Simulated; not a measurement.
# NCH4, r2SCAN: a self-consistent calculation at fixed positions

Program: an electronic-structure code (development build), plane waves with its own PAW datasets. The system is an isolated atom, molecule or cluster in a periodic box.

## Input

Lengths are in Å, energies in eV and positions fractional. Keys for the starting density, mixing and convergence are left out.

```yaml
crystal:
  lattice:
    - [10.698543, 0.0, 0.0]
    - [0.0, 9.586406, 0.0]
    - [0.0, 0.0, 9.93682]
  atoms:
    - { symbol: "N", position: [0.543579225, 0.577483704, 0.497286295] }
    - { symbol: C, position: [0.44691541, 0.486486506, 0.559344961], spin: 1.0 }
    - { symbol: H, position: [0.527821938, 0.573008423, 0.397830969] }
    - { symbol: H, position: [0.625187121, 0.529093191, 0.514639437] }
    - { symbol: H, position: [0.374812879, 0.551117959, 0.602169031] }
    - { symbol: H, position: [0.407324425, 0.422516296, 0.483310222] }
kpoints:
  mp_grid: { grid: [1, 1, 1], shift: [0.0, 0.0, 0.0] }
magnetization:
  spin_polarized: true
scf:
  occupations: { method: fermi_dirac, width: 0.0217 }
hamiltonian:
  pseudopotentials: { kind: paw }
  xc: r2scan
basis:
  ecutwfc: 500
```

## Result

- Free energy: -698.7152 eV per cell, -116.4525 eV per atom (its zero depends on the PAW datasets)
- Energy extrapolated to zero smearing: -698.7152 eV per cell
- Valence electrons: 13
- k-points at the start of the run: 1
- Spin: collinear
- Total spin moment of the cell: about 1.0 μB

Electrons near each atom are the smooth valence density's integral over a sphere (radii in Å: N 1.02, C 1.06, H 0.66). The spheres may overlap, only waves up to 11 Å⁻¹ are summed, and the values aren't ionic charges. The spin moments are the program's own, from other spheres that don't overlap.

| Atom | Electrons | Spin moment, μB |
|---|---|---|
| N 1 | 5.47 | 0.01 |
| C 2 | 4.30 | 0.17 |
| H 3 | 1.00 | 0.01 |
| H 4 | 0.99 | 0.01 |
| H 5 | 0.90 | 0.00 |
| H 6 | 0.93 | 0.00 |

Long-wave Fourier components of the smooth valence density, as its integral over the cell times exp(-iG·r), in electrons:

| h k l | d, Å | Re | Im |
|---|---|---|---|
| 1 0 0 | 10.698 | -11.4 | -0.30 |
| 0 0 1 | 9.937 | -11.8 | 1.41 |
| 0 1 0 | 9.586 | -11.5 | 2.46 |
| 1 0 1 | 7.281 | 11.3 | -1.03 |
| 1 0 -1 | 7.281 | 9.59 | 1.21 |
| 1 1 0 | 7.139 | 9.10 | -1.86 |
| 1 -1 0 | 7.139 | 11.0 | 2.64 |
| 0 1 1 | 6.899 | 10.5 | -3.63 |
| 0 1 -1 | 6.899 | 10.3 | -0.94 |
| 1 1 1 | 5.798 | -9.16 | 3.10 |
| 1 1 -1 | 5.798 | -7.28 | 0.72 |
| 1 -1 1 | 5.798 | -10.7 | -1.32 |
| 1 -1 -1 | 5.798 | -9.51 | -3.25 |
| 2 0 0 | 5.349 | 7.67 | 0.24 |

This state isn't known to be the ground state.
